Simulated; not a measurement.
# F6KMnCs2, RPBE +U: a self-consistent calculation at fixed positions

Program: an electronic-structure code (development build), plane waves with its own PAW datasets. The cell is a known structure type with other elements put in, at an estimated volume. It was generated, and needn't be a real material.

## Input

Lengths are in Å, energies in eV and positions fractional. Keys for the starting density, mixing and convergence are left out.

```yaml
crystal:
  lattice:
    - [0.0, 4.464021, 4.464021]
    - [4.464021, 0.0, 4.464021]
    - [4.464021, 4.464021, 0.0]
  atoms:
    - { symbol: F, position: [0.785, 0.215, 0.215], spin: 0.0 }
    - { symbol: F, position: [0.215, 0.785, 0.215], spin: 0.0 }
    - { symbol: F, position: [0.215, 0.785, 0.785], spin: 0.0 }
    - { symbol: F, position: [0.785, 0.215, 0.785], spin: 0.0 }
    - { symbol: F, position: [0.215, 0.215, 0.785], spin: 0.0 }
    - { symbol: F, position: [0.785, 0.785, 0.215], spin: 0.0 }
    - { symbol: K, position: [0.5, 0.5, 0.5], spin: 0.0 }
    - { symbol: Mn, position: [0.0, 0.0, 0.0], spin: 4.5 }
    - { symbol: Cs, position: [0.25, 0.25, 0.25], spin: 0.0 }
    - { symbol: Cs, position: [0.75, 0.75, 0.75], spin: 0.0 }
kpoints:
  mp_grid: { grid: [4, 4, 4], shift: [0.0, 0.0, 0.0] }
magnetization:
  spin_polarized: true
  magnetic_field: -2.14
scf:
  occupations: { method: fermi_dirac }
hamiltonian:
  pseudopotentials: { kind: paw }
  xc: rpbe
  hubbard:
    projectors: all-electron-ortho-atomic
    sites: [{ species: Mn, l: d, u_eff: 2.25 }]
basis:
  ecutwfc: 420
```

## Result

- Free energy: -21677.8294 eV per cell, -2167.7829 eV per atom (its zero depends on the PAW datasets)
- Energy extrapolated to zero smearing: -21677.8119 eV per cell
- Valence electrons: 84
- k-points at the start of the run: 36 (the crystal's symmetry wasn't imposed)
- Spin: collinear
- Total spin moment of the cell: about -4.0 μB

Electrons near each atom are the smooth valence density's integral over a sphere (radii in Å: F 0.96, K 1.40, Mn 1.40, Cs 1.40). The spheres may overlap, only waves up to 11 Å⁻¹ are summed, and the values aren't ionic charges. The spin moments are the program's own, from other spheres that don't overlap.

| Atom | Electrons | Spin moment, μB |
|---|---|---|
| F 1 | 6.75 | -0.05 |
| F 2 | 6.75 | -0.05 |
| F 3 | 6.75 | -0.05 |
| F 4 | 6.75 | -0.05 |
| F 5 | 6.72 | 0.01 |
| F 6 | 6.72 | 0.01 |
| K 7 | 7.92 | 0.00 |
| Mn 8 | 15.24 | -3.31 |
| Cs 9 | 6.72 | 0.00 |
| Cs 10 | 6.72 | 0.00 |

Eigenvalues of the Hubbard occupation matrices (spin up; spin down):

- Mn 8 3d: 0.07 0.08 0.08 0.17 0.20; 0.38 0.97 1.00 1.00 1.00

Long-wave Fourier components of the smooth valence density, as its integral over the cell times exp(-iG·r), in electrons:

| h k l | d, Å | Re | Im |
|---|---|---|---|
| 0 0 1 | 5.155 | 14.2 | 0.00 |
| 0 1 0 | 5.155 | 14.2 | 0.00 |
| 1 0 0 | 5.155 | 14.2 | 0.00 |
| 1 1 1 | 5.155 | 14.2 | 0.00 |
| 0 1 1 | 4.464 | 22.1 | 0.00 |
| 1 0 1 | 4.464 | 22.1 | 0.00 |
| 1 1 0 | 4.464 | 22.3 | 0.00 |
| 0 1 -1 | 3.156 | 13.2 | 0.00 |
| 1 0 -1 | 3.156 | 13.2 | 0.00 |
| 1 1 2 | 3.156 | 13.1 | 0.00 |
| 1 2 1 | 3.156 | 13.2 | 0.00 |
| 1 -1 0 | 3.156 | 13.1 | 0.00 |
| 2 1 1 | 3.156 | 13.2 | 0.00 |
| 0 1 2 | 2.692 | 3.08 | 0.00 |

This state isn't known to be the ground state.
